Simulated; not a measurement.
# CoSe4SnCu2, PBE: a self-consistent calculation at fixed positions

Program: an electronic-structure code (development build), plane waves with its own PAW datasets. The cell is strained, with displaced atoms. It was generated, and needn't be a real material.

## Input

Lengths are in Å, energies in eV and positions fractional. Keys for the starting density, mixing and convergence are left out.

```yaml
crystal:
  lattice:
    - [0.08848, 5.601101, -0.113562]
    - [5.506736, 0.08848, 0.031608]
    - [2.766057, 2.958146, -5.419172]
  atoms:
    - { symbol: Co, position: [0.970803, 0.991978, 0.043143] }
    - { symbol: Se, position: [0.408934, 0.388513, 0.718292] }
    - { symbol: Se, position: [0.607187, 0.089268, 0.277668] }
    - { symbol: Se, position: [0.909486, 0.86282, 0.749583] }
    - { symbol: Se, position: [0.080897, 0.64199, 0.26954] }
    - { symbol: Sn, position: [0.521007, 0.478264, 0.985538] }
    - { symbol: Cu, position: [0.80449, 0.269684, 0.407613] }
    - { symbol: Cu, position: [0.255769, 0.730961, 0.495683] }
kpoints:
  mp_grid: { grid: [4, 4, 4], shift: [0.5, 0.0, 0.5] }
magnetization:
  spin_polarized: false
scf:
  occupations: { method: fermi_dirac }
  lower_state_search: "off"
hamiltonian:
  pseudopotentials: { kind: paw }
  xc: pbe
basis:
  ecutwfc: 420
```

## Result

- Free energy: -46276.6086 eV per cell, -5784.5761 eV per atom (its zero depends on the PAW datasets)
- Energy extrapolated to zero smearing: -46276.4987 eV per cell
- Valence electrons: 133
- k-points at the start of the run: 32
- Spin: not polarised

Electrons near each atom are the smooth valence density's integral over a sphere (radii in Å: Co 1.39, Se 1.40, Sn 1.40, Cu 1.40). The spheres may overlap, only waves up to 11 Å⁻¹ are summed, and the values aren't ionic charges.

| Atom | Electrons |
|---|---|
| Co 1 | 16.86 |
| Se 2 | 15.21 |
| Se 3 | 15.57 |
| Se 4 | 15.17 |
| Se 5 | 15.36 |
| Sn 6 | 12.45 |
| Cu 7 | 18.89 |
| Cu 8 | 18.97 |

Long-wave Fourier components of the smooth valence density, as its integral over the cell times exp(-iG·r), in electrons:

| h k l | d, Å | Re | Im |
|---|---|---|---|
| 0 0 1 | 5.375 | -12.5 | -12.9 |
| 1 0 1 | 5.050 | 12.5 | -0.70 |
| 0 1 0 | 4.925 | 1.41 | 4.23 |
| 1 0 0 | 4.881 | 10.3 | 5.02 |
| 0 1 1 | 4.875 | 1.70 | -9.81 |
| 1 1 1 | 3.989 | -8.20 | 2.42 |
| 1 -1 0 | 3.862 | -7.84 | -3.22 |
| 1 1 2 | 3.235 | 45.9 | -36.1 |
| 1 -1 1 | 3.194 | 52.8 | 43.9 |
| 1 1 0 | 3.172 | 48.5 | 41.3 |
| 1 -1 -1 | 3.082 | 43.5 | -52.8 |
| 1 0 2 | 3.076 | -12.1 | -8.35 |
| 0 1 -1 | 3.020 | 14.2 | 4.98 |
| 0 1 2 | 2.986 | 9.21 | -1.46 |

This state isn't known to be the ground state.
